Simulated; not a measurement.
# TbSe2Rb, r2SCAN: a self-consistent calculation at fixed positions

Program: an electronic-structure code (development build), plane waves with its own PAW datasets. The cell is a crystal's, with a point defect. It was generated, and needn't be a real material.

## Input

Lengths are in Å, energies in eV and positions fractional. Keys for the starting density, mixing and convergence are left out.

```yaml
crystal:
  lattice:
    - [2.106466, 3.49971, -0.055258]
    - [-2.117175, 3.505894, -0.035503]
    - [-0.033306, -2.433019, 7.67171]
  atoms:
    - { symbol: Tb, position: [0.233652, 0.23402, 0.694683] }
    - { symbol: Se, position: [0.779061, 0.773648, 0.306836] }
    - { symbol: Se, position: [0.506696, 0.507408, 0.503352] }
    - { symbol: Rb, position: [0.010134, 0.012045, 0.008005] }
kpoints:
  mp_grid: { grid: [5, 5, 3], shift: [0.5, 0.0, 0.0] }
magnetization:
  spin_polarized: false
scf:
  occupations: { method: fermi_dirac }
  lower_state_search: standard
hamiltonian:
  pseudopotentials: { kind: paw }
  xc: r2scan
basis:
  ecutwfc: 500
```

## Result

- Free energy: -24185.8669 eV per cell, -6046.4667 eV per atom (its zero depends on the PAW datasets)
- Energy extrapolated to zero smearing: -24185.7562 eV per cell
- Valence electrons: 60
- k-points at the start of the run: 38
- Spin: not polarised

Electrons near each atom are the smooth valence density's integral over a sphere (radii in Å: Tb 1.40, Se 1.40, Rb 1.40). The spheres may overlap, only waves up to 11 Å⁻¹ are summed, and the values aren't ionic charges.

| Atom | Electrons |
|---|---|
| Tb 1 | 16.90 |
| Se 2 | 14.96 |
| Se 3 | 15.10 |
| Rb 4 | 7.53 |

Long-wave Fourier components of the smooth valence density, as the integral over the cell of the density times exp(-iG·r), in electrons:

| h k l | d, Å | Re | Im |
|---|---|---|---|
| 0 0 1 | 7.639 | -18.5 | 1.94 |
| 0 0 2 | 3.820 | -2.36 | -1.92 |
| 0 1 0 | 3.575 | -4.00 | -0.73 |
| 1 0 0 | 3.556 | -3.56 | -0.76 |
| 1 1 -1 | 3.475 | -4.90 | 1.04 |
| 1 0 -1 | 3.466 | -7.37 | 0.92 |
| 0 1 -1 | 3.459 | -7.29 | 0.44 |
| 1 1 0 | 3.325 | -7.03 | -0.59 |
| 0 1 1 | 3.054 | 35.5 | -1.56 |
| 1 0 1 | 3.026 | 35.1 | -1.77 |
| 1 1 -2 | 3.023 | 35.6 | -2.06 |
| 1 0 -2 | 2.867 | 5.01 | 0.25 |
| 0 1 -2 | 2.849 | 5.29 | 0.41 |
| 1 1 1 | 2.749 | 5.67 | -0.83 |

This state isn't known to be the ground state. Spin polarisation was switched off, and a magnetic state may lie much lower.
